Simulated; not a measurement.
# Nd4Au2P4O2, PBE: a self-consistent calculation at fixed positions

Program: an electronic-structure code (development build), plane waves with its own PAW datasets. The cell is strained, with displaced atoms. It was generated, and needn't be a real material.

## Input

Lengths are in Å, energies in eV and positions fractional. Keys for the starting density, mixing and convergence are left out.

```yaml
crystal:
  lattice:
    - [-0.002134, 4.172888, 0.085597]
    - [7.718501, -2.090252, -0.0477]
    - [-1.020578, 1.935214, -7.470522]
  atoms:
    - { symbol: Nd, position: [0.128807, 0.963226, 0.692333] }
    - { symbol: Nd, position: [0.893726, 0.064189, 0.290868] }
    - { symbol: Nd, position: [0.164766, 0.588255, 0.265342] }
    - { symbol: Nd, position: [0.825055, 0.380793, 0.733859] }
    - { symbol: Au, position: [0.402864, 0.695985, 0.869993] }
    - { symbol: Au, position: [0.590437, 0.293584, 0.122295] }
    - { symbol: P, position: [0.152899, 0.275025, 0.974623] }
    - { symbol: P, position: [0.823271, 0.711996, 0.022918] }
    - { symbol: P, position: [0.572093, 0.637996, 0.546543] }
    - { symbol: P, position: [0.435003, 0.361852, 0.455629] }
    - { symbol: O, position: [0.271975, 0.937427, 0.374267] }
    - { symbol: O, position: [0.746371, 0.083496, 0.62771] }
kpoints:
  mp_grid: { grid: [5, 3, 3], shift: [0.5, 0.5, 0.5] }
magnetization:
  spin_polarized: false
scf:
  occupations: { method: fermi_dirac }
  lower_state_search: "off"
hamiltonian:
  pseudopotentials: { kind: paw }
  xc: pbe
basis:
  ecutwfc: 420
```

## Result

- Free energy: -59788.3825 eV per cell, -4982.3652 eV per atom (its zero depends on the PAW datasets)
- Energy extrapolated to zero smearing: -59787.2016 eV per cell
- Valence electrons: 126
- k-points at the start of the run: 23
- Spin: not polarised

Electrons near each atom are the smooth valence density's integral over a sphere (radii in Å: Nd 1.40, Au 1.40, P 1.39, O 0.95). The spheres may overlap, only waves up to 11 Å⁻¹ are summed, and the values aren't ionic charges.

| Atom | Electrons |
|---|---|
| Nd 1 | 11.52 |
| Nd 2 | 11.49 |
| Nd 3 | 11.52 |
| Nd 4 | 11.57 |
| Au 5 | 18.09 |
| Au 6 | 18.13 |
| P 7 | 4.83 |
| P 8 | 4.72 |
| P 9 | 4.74 |
| P 10 | 4.74 |
| O 11 | 5.59 |
| O 12 | 5.65 |

Long-wave Fourier components of the smooth valence density, as the integral over the cell of the density times exp(-iG·r), in electrons:

| h k l | d, Å | Re | Im |
|---|---|---|---|
| 0 1 0 | 7.648 | -3.74 | -4.95 |
| 0 0 1 | 7.509 | 6.98 | 0.36 |
| 0 1 -1 | 5.758 | -2.82 | -0.37 |
| 0 1 1 | 5.032 | -27.0 | 0.39 |
| 1 0 0 | 3.955 | -5.35 | -0.78 |
| 1 -1 0 | 3.896 | -11.2 | 1.24 |
| 1 -1 1 | 3.888 | -9.19 | 0.28 |
| 0 2 0 | 3.824 | -4.71 | -4.19 |
| 1 0 1 | 3.810 | -12.9 | -0.28 |
| 0 0 2 | 3.755 | -20.8 | -1.47 |
| 0 2 -1 | 3.609 | -21.3 | 1.54 |
| 0 1 -2 | 3.564 | 22.0 | 3.46 |
| 1 0 -1 | 3.253 | -12.1 | 1.61 |
| 0 2 1 | 3.237 | -30.2 | -2.32 |

This state isn't known to be the ground state. Spin polarisation was switched off, and a magnetic state may lie much lower.
